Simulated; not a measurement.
# Cd2Er, PBE +U with spin-orbit coupling: a self-consistent calculation at fixed positions

Program: an electronic-structure code (development build), plane waves with its own PAW datasets. The cell is a known structure type with other elements put in, then strained and with its atoms displaced. It was generated, and needn't be a real material.

## Input

Lengths are in Å, energies in eV and positions fractional. Keys for the starting density, mixing and convergence are left out.

```yaml
crystal:
  lattice:
    - [4.122133, 0.004992, -0.002884]
    - [-2.056743, 3.59232, 0.008821]
    - [-0.003352, 0.009903, 4.771865]
  atoms:
    - { symbol: Cd, position: [0.318094, 0.620685, 0.488203] }
    - { symbol: Cd, position: [0.667973, 0.333545, 0.515285] }
    - { symbol: Er, position: [0.061162, 0.041439, 0.980517] }
kpoints:
  mp_grid: { grid: [5, 5, 4], shift: [0.5, 0.5, 0.0] }
magnetization:
  noncollinear: true
  spin_orbit: true
scf:
  occupations: { method: fermi_dirac }
hamiltonian:
  pseudopotentials: { kind: paw_fr }
  xc: pbe
  hubbard:
    projectors: all-electron-ortho-atomic
    sites: [{ species: Cd, l: d, u_eff: 9.01 }]
basis:
  ecutwfc: 420
```

## Result

- Free energy: -28612.9846 eV per cell, -9537.6615 eV per atom (its zero depends on the PAW datasets)
- Energy extrapolated to zero smearing: -28612.7328 eV per cell
- Valence electrons: 62
- k-points at the start of the run: 51
- Spin: spinor wavefunctions, with every site's spin moment under 0.01 μB

Electrons near each atom are the smooth valence density's integral over a sphere (radii in Å: Cd 1.40, Er 1.40). The spheres may overlap, only waves up to 11 Å⁻¹ are summed, and the values aren't ionic charges.

| Atom | Electrons |
|---|---|
| Cd 1 | 19.33 |
| Cd 2 | 19.33 |
| Er 3 | 19.89 |

Eigenvalues of the Hubbard occupation matrices (spin and orbital together):

- Cd 1 4d: 0.99 0.99 1.00 1.00 1.00 1.00 1.00 1.00 1.00 1.00
- Cd 2 4d: 0.99 0.99 0.99 0.99 1.00 1.00 1.00 1.00 1.00 1.00

Long-wave Fourier components of the smooth valence density, as the integral over the cell of the density times exp(-iG·r), in electrons:

| h k l | d, Å | Re | Im |
|---|---|---|---|
| 0 0 1 | 4.772 | -15.6 | 2.60 |
| 0 1 0 | 3.595 | -2.89 | -6.83 |
| 1 0 0 | 3.580 | 1.30 | -6.63 |
| 1 -1 0 | 3.572 | 3.52 | -0.74 |
| 0 1 1 | 2.877 | 31.7 | 0.43 |
| 0 1 -1 | 2.865 | 27.2 | -3.04 |
| 1 0 1 | 2.865 | 23.4 | -3.32 |
| 1 -1 -1 | 2.864 | 22.4 | -4.22 |
| 1 0 -1 | 2.862 | 26.0 | -6.07 |
| 1 -1 1 | 2.855 | 26.8 | -1.44 |
| 0 0 2 | 2.386 | 33.8 | 2.50 |
| 1 1 0 | 2.074 | 27.1 | -2.96 |
| 1 -2 0 | 2.070 | 28.7 | -3.03 |
| 2 -1 0 | 2.061 | 28.4 | -6.28 |

A later search on this cell and these settings reached a state 250 meV per atom lower, so the state above isn't the ground state. An open f shell has many self-consistent states, and a run often ends in a higher one.
